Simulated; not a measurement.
# Ni8Ce2Cd2, PBE +U: a self-consistent calculation at fixed positions

Program: an electronic-structure code (development build), plane waves with its own PAW datasets. The cell matches entry 7222711 of the Crystallography Open Database, at 1.002 times its volume per atom.

## Input

Lengths are in Å, energies in eV and positions fractional. Keys for the starting density, mixing and convergence are left out.

```yaml
crystal:
  lattice:
    - [3.53729074, 7.07458148, 3.53729074]
    - [3.53729074, 0.0, 3.53729074]
    - [-3.53729074, 0.0, 3.53729074]
  atoms:
    - { symbol: Ni, position: [0.12567, 0.62567, 0.5], spin: 2.0 }
    - { symbol: Ni, position: [0.62567, 0.62567, 0.0], spin: -2.0 }
    - { symbol: Ni, position: [0.37433, 0.62567, 0.74866], spin: 2.0 }
    - { symbol: Ni, position: [0.87433, 0.62567, 0.24866], spin: -2.0 }
    - { symbol: Ni, position: [0.37433, 0.62567, 0.25134], spin: 2.0 }
    - { symbol: Ni, position: [0.87433, 0.62567, 0.75134], spin: -2.0 }
    - { symbol: Ni, position: [0.12567, 0.12299, 0.5], spin: 2.0 }
    - { symbol: Ni, position: [0.62567, 0.12299, 0.0], spin: -2.0 }
    - { symbol: Ce, position: [0.25, 0.25, 0.0], spin: 1.0 }
    - { symbol: Ce, position: [0.75, 0.25, 0.5], spin: -1.0 }
    - { symbol: Cd, position: [0.0, 0.0, 0.0] }
    - { symbol: Cd, position: [0.5, 0.0, 0.5] }
kpoints:
  mp_grid: { grid: [3, 5, 4], shift: [0.0, 0.5, 0.5] }
magnetization:
  spin_polarized: true
scf:
  occupations: { method: fermi_dirac, width: 0.0408 }
hamiltonian:
  pseudopotentials: { kind: paw }
  xc: pbe
  hubbard:
    projectors: all-electron-ortho-atomic
    sites:
      - { species: Ce, l: f, u_eff: 5.04 }
      - { species: Ni, l: d, u_eff: 3.57 }
basis:
  ecutwfc: 420
```

## Result

- Free energy: -76366.1564 eV per cell, -6363.8464 eV per atom (its zero depends on the PAW datasets)
- Energy extrapolated to zero smearing: -76366.1442 eV per cell
- Valence electrons: 208
- k-points at the start of the run: 16
- Spin: collinear

Electrons near each atom are the smooth valence density's integral over a sphere (radii in Å: Ni 1.38, Ce 1.40, Cd 1.40). The spheres may overlap, only waves up to 11 Å⁻¹ are summed, and the values aren't ionic charges. The spin moments are the program's own, from other spheres that don't overlap.

| Atom | Electrons | Spin moment, μB |
|---|---|---|
| Ni 1 | 17.82 | -0.22 |
| Ni 2 | 17.82 | -0.21 |
| Ni 3 | 17.82 | -0.26 |
| Ni 4 | 17.82 | -0.25 |
| Ni 5 | 17.82 | -0.26 |
| Ni 6 | 17.82 | -0.25 |
| Ni 7 | 17.82 | -0.23 |
| Ni 8 | 17.82 | -0.22 |
| Ce 9 | 9.37 | 1.02 |
| Ce 10 | 9.37 | -0.92 |
| Cd 11 | 18.76 | 0.02 |
| Cd 12 | 18.76 | 0.02 |

Long-wave Fourier components of the smooth valence density, as the integral over the cell of the density times exp(-iG·r), in electrons:

| h k l | d, Å | Re | Im |
|---|---|---|---|
| 0 1 0 | 4.085 | -11.3 | 30.2 |
| 1 0 1 | 4.085 | -11.3 | 30.2 |
| 2 1 0 | 4.085 | -11.3 | -30.2 |
| 1 0 -1 | 4.085 | -11.3 | 30.2 |
| 1 1 -1 | 3.537 | 17.0 | 0.00 |
| 1 1 1 | 3.537 | 17.0 | 0.00 |
| 2 0 0 | 3.537 | 17.0 | -0.01 |
| 0 0 2 | 2.501 | 29.6 | 0.00 |
| 1 -1 1 | 2.501 | 29.6 | 0.00 |
| 1 -1 -1 | 2.501 | 29.6 | 0.00 |
| 2 2 0 | 2.501 | 29.6 | 0.00 |
| 3 1 1 | 2.501 | 29.6 | 0.00 |
| 3 1 -1 | 2.501 | 29.6 | 0.00 |
| 1 2 1 | 2.133 | 51.3 | 35.1 |

This state isn't known to be the ground state. An open f shell has many self-consistent states, and a run often ends in a higher one.
